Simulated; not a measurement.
# NiTiSb, PBE: a self-consistent calculation at fixed positions

Program: an electronic-structure code (development build), plane waves with its own PAW datasets. The cell is strained, with displaced atoms. It was generated, and needn't be a real material.

## Input

Lengths are in Å, energies in eV and positions fractional. Keys for the starting density, mixing and convergence are left out.

```yaml
crystal:
  lattice:
    - [-0.002747, 3.00334, 2.998721]
    - [2.98617, 0.008182, 2.987792]
    - [3.000595, 3.006836, -0.006243]
  atoms:
    - { symbol: Ni, position: [0.980605, 0.984439, 0.038554] }
    - { symbol: Ti, position: [0.263416, 0.256502, 0.221424] }
    - { symbol: Sb, position: [0.73806, 0.747456, 0.756699] }
kpoints:
  mp_grid: { grid: [5, 5, 5], shift: [0.0, 0.5, 0.0] }
magnetization:
  spin_polarized: false
scf:
  occupations: { method: fermi_dirac }
  lower_state_search: "off"
hamiltonian:
  pseudopotentials: { kind: paw }
  xc: pbe
basis:
  ecutwfc: 420
```

## Result

- Free energy: -14825.2857 eV per cell, -4941.7619 eV per atom (its zero depends on the PAW datasets)
- Energy extrapolated to zero smearing: -14825.2329 eV per cell
- Valence electrons: 45
- k-points at the start of the run: 63
- Spin: not polarised

Electrons near each atom are the smooth valence density's integral over a sphere (radii in Å: Ni 1.38, Ti 1.40, Sb 1.40). The spheres may overlap, only waves up to 11 Å⁻¹ are summed, and the values aren't ionic charges.

| Atom | Electrons |
|---|---|
| Ni 1 | 18.06 |
| Ti 2 | 10.87 |
| Sb 3 | 13.36 |

Long-wave Fourier components of the smooth valence density, as its integral over the cell times exp(-iG·r), in electrons:

| h k l | d, Å | Re | Im |
|---|---|---|---|
| 0 0 1 | 3.470 | 16.0 | -1.56 |
| 1 0 0 | 3.465 | 13.0 | 3.61 |
| 1 1 1 | 3.461 | 14.6 | -2.17 |
| 0 1 0 | 3.448 | 13.9 | 3.26 |
| 1 0 1 | 3.001 | -2.54 | -2.64 |
| 1 1 0 | 2.996 | -2.70 | 3.11 |
| 0 1 1 | 2.995 | -2.53 | -2.76 |
| 1 0 -1 | 2.124 | 21.5 | 3.29 |
| 1 1 2 | 2.124 | 21.9 | -1.62 |
| 2 1 1 | 2.122 | 22.3 | 1.71 |
| 0 1 -1 | 2.119 | 21.6 | 2.88 |
| 1 -1 0 | 2.116 | 22.3 | 0.41 |
| 1 2 1 | 2.112 | 22.2 | 1.29 |
| 1 0 2 | 1.811 | 7.65 | -4.46 |

This state isn't known to be the ground state.
